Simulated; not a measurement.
# Te8Au2Ag2, PBE: a self-consistent calculation at fixed positions

Program: an electronic-structure code (development build), plane waves with its own PAW datasets. The cell is disordered. It was generated, and needn't be a real material.

## Input

Lengths are in Å, energies in eV and positions fractional. Keys for the starting density, mixing and convergence are left out.

```yaml
crystal:
  lattice:
    - [7.78563, 0.581915, 1.145959]
    - [0.610415, 7.977046, 0.612555]
    - [-0.78739, -0.82338, 5.783437]
  atoms:
    - { symbol: Te, position: [0.459642, 0.661465, 0.149062] }
    - { symbol: Te, position: [0.121493, 0.665921, 0.862695] }
    - { symbol: Te, position: [0.774367, 0.376049, 0.226335] }
    - { symbol: Te, position: [0.369778, 0.975724, 0.509311] }
    - { symbol: Au, position: [0.004827, 0.052651, 0.995691] }
    - { symbol: Au, position: [0.021818, 0.826703, 0.404385] }
    - { symbol: Ag, position: [0.722047, 0.686411, 0.740087] }
    - { symbol: Ag, position: [0.445021, 0.440651, 0.580242] }
    - { symbol: Te, position: [0.089137, 0.301483, 0.645265] }
    - { symbol: Te, position: [0.213894, 0.350768, 0.152372] }
    - { symbol: Te, position: [0.725105, 0.105657, 0.615026] }
    - { symbol: Te, position: [0.62215, 0.016557, 0.106299] }
kpoints:
  mp_grid: { grid: [3, 3, 3], shift: [0.5, 0.0, 0.0] }
magnetization:
  spin_polarized: false
scf:
  occupations: { method: fermi_dirac }
  lower_state_search: "off"
hamiltonian:
  pseudopotentials: { kind: paw }
  xc: pbe
basis:
  ecutwfc: 420
```

## Result

- Free energy: -97314.8651 eV per cell, -8109.5721 eV per atom (its zero depends on the PAW datasets)
- Energy extrapolated to zero smearing: -97314.7316 eV per cell
- Valence electrons: 204
- k-points at the start of the run: 14
- Spin: not polarised

Electrons near each atom are the smooth valence density's integral over a sphere (radii in Å: Te 1.40, Au 1.40, Ag 1.40). The spheres may overlap, only waves up to 11 Å⁻¹ are summed, and the values aren't ionic charges.

| Atom | Electrons |
|---|---|
| Te 1 | 13.90 |
| Te 2 | 13.90 |
| Te 3 | 13.90 |
| Te 4 | 13.89 |
| Au 5 | 17.64 |
| Au 6 | 17.60 |
| Ag 7 | 17.78 |
| Ag 8 | 17.82 |
| Te 9 | 13.91 |
| Te 10 | 13.92 |
| Te 11 | 13.90 |
| Te 12 | 13.89 |

Long-wave Fourier components of the smooth valence density, as its integral over the cell times exp(-iG·r), in electrons:

| h k l | d, Å | Re | Im |
|---|---|---|---|
| 0 1 0 | 7.899 | 3.09 | 0.70 |
| 1 0 0 | 7.789 | 6.80 | 1.16 |
| 1 1 0 | 6.051 | 12.0 | 10.3 |
| 0 0 1 | 5.878 | -7.60 | 2.97 |
| 1 -1 0 | 5.150 | 15.4 | 17.8 |
| 0 1 -1 | 4.895 | 7.94 | 9.36 |
| 1 0 1 | 4.720 | 8.19 | 9.39 |
| 1 0 -1 | 4.664 | 17.9 | -3.14 |
| 0 1 1 | 4.554 | -5.91 | -1.13 |
| 1 1 -1 | 4.321 | 6.44 | 7.89 |
| 1 1 1 | 4.119 | -4.27 | -19.1 |
| 1 -1 1 | 3.988 | -1.81 | 37.0 |
| 0 2 0 | 3.949 | 5.41 | 1.44 |
| 2 0 0 | 3.895 | 8.44 | -21.3 |

This state isn't known to be the ground state.
